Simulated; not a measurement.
# SnMnCo2, r2SCAN: a self-consistent calculation at fixed positions

Program: an electronic-structure code (development build), plane waves with its own PAW datasets. The cell matches entry 1525316 of the Crystallography Open Database, at 0.985 times its volume per atom.

## Input

Lengths are in Å, energies in eV and positions fractional. Keys for the starting density, mixing and convergence are left out.

```yaml
crystal:
  lattice:
    - [0.0, 2.989558, 2.989558]
    - [2.989558, 0.0, 2.989558]
    - [2.989558, 2.989558, 0.0]
  atoms:
    - { symbol: Sn, position: [0.5, 0.5, 0.5] }
    - { symbol: Mn, position: [0.0, 0.0, 0.0] }
    - { symbol: Co, position: [0.25, 0.25, 0.25] }
    - { symbol: Co, position: [0.75, 0.75, 0.75] }
kpoints:
  mp_grid: { grid: [5, 5, 5], shift: [0.0, 0.0, 0.0] }
magnetization:
  spin_polarized: false
scf:
  occupations: { method: cold, width: 0.1364 }
  lower_state_search: "off"
hamiltonian:
  pseudopotentials: { kind: paw }
  xc: r2scan
basis:
  ecutwfc: 500
```

## Result

- Free energy: -20202.9709 eV per cell, -5050.7427 eV per atom (its zero depends on the PAW datasets)
- Energy extrapolated to zero smearing: -20202.9709 eV per cell
- Valence electrons: 63
- k-points at the start of the run: 10
- Spin: not polarised

Electrons near each atom are the smooth valence density's integral over a sphere (radii in Å: Sn 1.40, Mn 1.40, Co 1.39). The spheres may overlap, only waves up to 11 Å⁻¹ are summed, and the values aren't ionic charges.

| Atom | Electrons |
|---|---|
| Sn 1 | 12.66 |
| Mn 2 | 14.64 |
| Co 3 | 16.91 |
| Co 4 | 16.91 |

Long-wave Fourier components of the smooth valence density, as its integral over the cell times exp(-iG·r), in electrons:

| h k l | d, Å | Re | Im |
|---|---|---|---|
| 1 1 1 | 3.452 | 2.16 | 0.00 |
| 0 0 1 | 3.452 | 2.16 | 0.00 |
| 0 1 0 | 3.452 | 2.16 | 0.00 |
| 1 0 0 | 3.452 | 2.16 | 0.00 |
| 0 1 1 | 2.990 | -6.75 | 0.00 |
| 1 0 1 | 2.990 | -6.75 | 0.00 |
| 1 1 0 | 2.990 | -6.75 | 0.00 |
| 1 2 1 | 2.114 | 33.5 | 0.00 |
| 2 1 1 | 2.114 | 33.5 | 0.00 |
| 0 1 -1 | 2.114 | 33.5 | 0.00 |
| 1 0 -1 | 2.114 | 33.5 | 0.00 |
| 1 1 2 | 2.114 | 33.5 | 0.00 |
| 1 -1 0 | 2.114 | 33.5 | 0.00 |
| 0 1 2 | 1.803 | 2.13 | 0.00 |

This state isn't known to be the ground state.
